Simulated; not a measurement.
# Mg2Sb2Sr, PBE: a self-consistent calculation at fixed positions

Program: an electronic-structure code (development build), plane waves with its own PAW datasets. The cell is strained, with displaced atoms. It was generated, and needn't be a real material.

## Input

Lengths are in Å, energies in eV and positions fractional. Keys for the starting density, mixing and convergence are left out.

```yaml
crystal:
  lattice:
    - [4.58867, 0.000263, -0.162335]
    - [-2.294107, 4.009636, 0.095193]
    - [-0.270444, 0.02698, 8.132399]
  atoms:
    - { symbol: Mg, position: [0.308802, 0.706035, 0.641535] }
    - { symbol: Mg, position: [0.655216, 0.308785, 0.373981] }
    - { symbol: Sb, position: [0.299654, 0.643071, 0.244378] }
    - { symbol: Sb, position: [0.674221, 0.337421, 0.741695] }
    - { symbol: Sr, position: [0.050082, 0.06637, 0.992769] }
kpoints:
  mp_grid: { grid: [5, 5, 3], shift: [0.0, 0.0, 0.5] }
magnetization:
  spin_polarized: false
scf:
  occupations: { method: fermi_dirac, width: 0.0253 }
  lower_state_search: "off"
hamiltonian:
  pseudopotentials: { kind: paw }
  xc: pbe
basis:
  ecutwfc: 420
```

## Result

- Free energy: -20364.1226 eV per cell, -4072.8245 eV per atom (its zero depends on the PAW datasets)
- Energy extrapolated to zero smearing: -20364.1226 eV per cell
- Valence electrons: 60
- k-points at the start of the run: 38
- Spin: not polarised

Electrons near each atom are the smooth valence density's integral over a sphere (radii in Å: Mg 1.40, Sb 1.40, Sr 1.40). The spheres may overlap, only waves up to 11 Å⁻¹ are summed, and the values aren't ionic charges.

| Atom | Electrons |
|---|---|
| Mg 1 | 8.93 |
| Mg 2 | 8.88 |
| Sb 3 | 13.26 |
| Sb 4 | 13.33 |
| Sr 5 | 8.05 |

Long-wave Fourier components of the smooth valence density, as its integral over the cell times exp(-iG·r), in electrons:

| h k l | d, Å | Re | Im |
|---|---|---|---|
| 0 0 1 | 8.118 | -3.98 | 0.95 |
| 0 0 2 | 4.059 | -17.7 | -1.20 |
| 0 1 0 | 4.010 | -12.0 | -3.05 |
| 1 0 0 | 3.978 | -9.85 | -3.40 |
| 1 -1 0 | 3.977 | -16.5 | -1.35 |
| 1 -1 -1 | 3.663 | 3.18 | 3.90 |
| 1 0 -1 | 3.654 | 19.2 | -2.13 |
| 0 1 1 | 3.605 | 14.5 | 0.47 |
| 0 1 -1 | 3.585 | 2.22 | -2.75 |
| 1 0 1 | 3.496 | 1.42 | -2.86 |
| 1 -1 1 | 3.486 | 21.2 | 1.75 |
| 1 -1 -2 | 2.934 | 5.46 | -2.88 |
| 1 0 -2 | 2.924 | 23.3 | 0.91 |
| 0 1 2 | 2.862 | 27.0 | -1.86 |

This state isn't known to be the ground state.
